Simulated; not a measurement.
# In3Tb, a composed functional: a self-consistent calculation at fixed positions

Program: an electronic-structure code (development build), plane waves with its own PAW datasets. The cell is a known structure type with other elements put in, at an estimated volume. It was generated, and needn't be a real material.

## Input

Lengths are in Å, energies in eV and positions fractional. Keys for the starting density, mixing and convergence are left out.

```yaml
crystal:
  lattice:
    - [4.56379259, 0.0, 0.0]
    - [0.0, 4.56379259, 0.0]
    - [0.0, 0.0, 4.56379259]
  atoms:
    - { symbol: In, position: [0.0, 0.5, 0.5] }
    - { symbol: In, position: [0.5, 0.0, 0.5] }
    - { symbol: In, position: [0.5, 0.5, 0.0] }
    - { symbol: Tb, position: [0.0, 0.0, 0.0] }
kpoints:
  mp_grid: { grid: [4, 4, 4], shift: [0.5, 0.5, 0.5] }
magnetization:
  spin_polarized: false
scf:
  occupations: { method: fermi_dirac }
  lower_state_search: "off"
hamiltonian:
  pseudopotentials: { kind: paw }
  xc: { exchange: { rpbe: 0.71, rpw86: 0.29 }, correlation: pbe }
basis:
  ecutwfc: 420
```

## Result

- Free energy: -26820.1269 eV per cell, -6705.0317 eV per atom (its zero depends on the PAW datasets)
- Energy extrapolated to zero smearing: -26819.7264 eV per cell
- Valence electrons: 58
- k-points at the start of the run: 4
- Spin: not polarised

Electrons near each atom are the smooth valence density's integral over a sphere (radii in Å: In 1.40, Tb 1.40). The spheres may overlap, only waves up to 11 Å⁻¹ are summed, and the values aren't ionic charges.

| Atom | Electrons |
|---|---|
| In 1 | 11.51 |
| In 2 | 11.51 |
| In 3 | 11.51 |
| Tb 4 | 16.95 |

Long-wave Fourier components of the smooth valence density, as its integral over the cell times exp(-iG·r), in electrons:

| h k l | d, Å | Re | Im |
|---|---|---|---|
| 0 0 1 | 4.564 | 4.95 | 0.00 |
| 0 1 0 | 4.564 | 4.95 | 0.00 |
| 1 0 0 | 4.564 | 4.95 | 0.00 |
| 0 1 1 | 3.227 | 4.18 | 0.00 |
| 0 1 -1 | 3.227 | 4.18 | 0.00 |
| 1 0 1 | 3.227 | 4.18 | 0.00 |
| 1 0 -1 | 3.227 | 4.18 | 0.00 |
| 1 1 0 | 3.227 | 4.18 | 0.00 |
| 1 -1 0 | 3.227 | 4.18 | 0.00 |
| 1 1 1 | 2.635 | 30.3 | 0.00 |
| 1 1 -1 | 2.635 | 30.3 | 0.00 |
| 1 -1 1 | 2.635 | 30.3 | 0.00 |
| 1 -1 -1 | 2.635 | 30.3 | 0.00 |
| 0 0 2 | 2.282 | 26.0 | 0.00 |

This state isn't known to be the ground state.
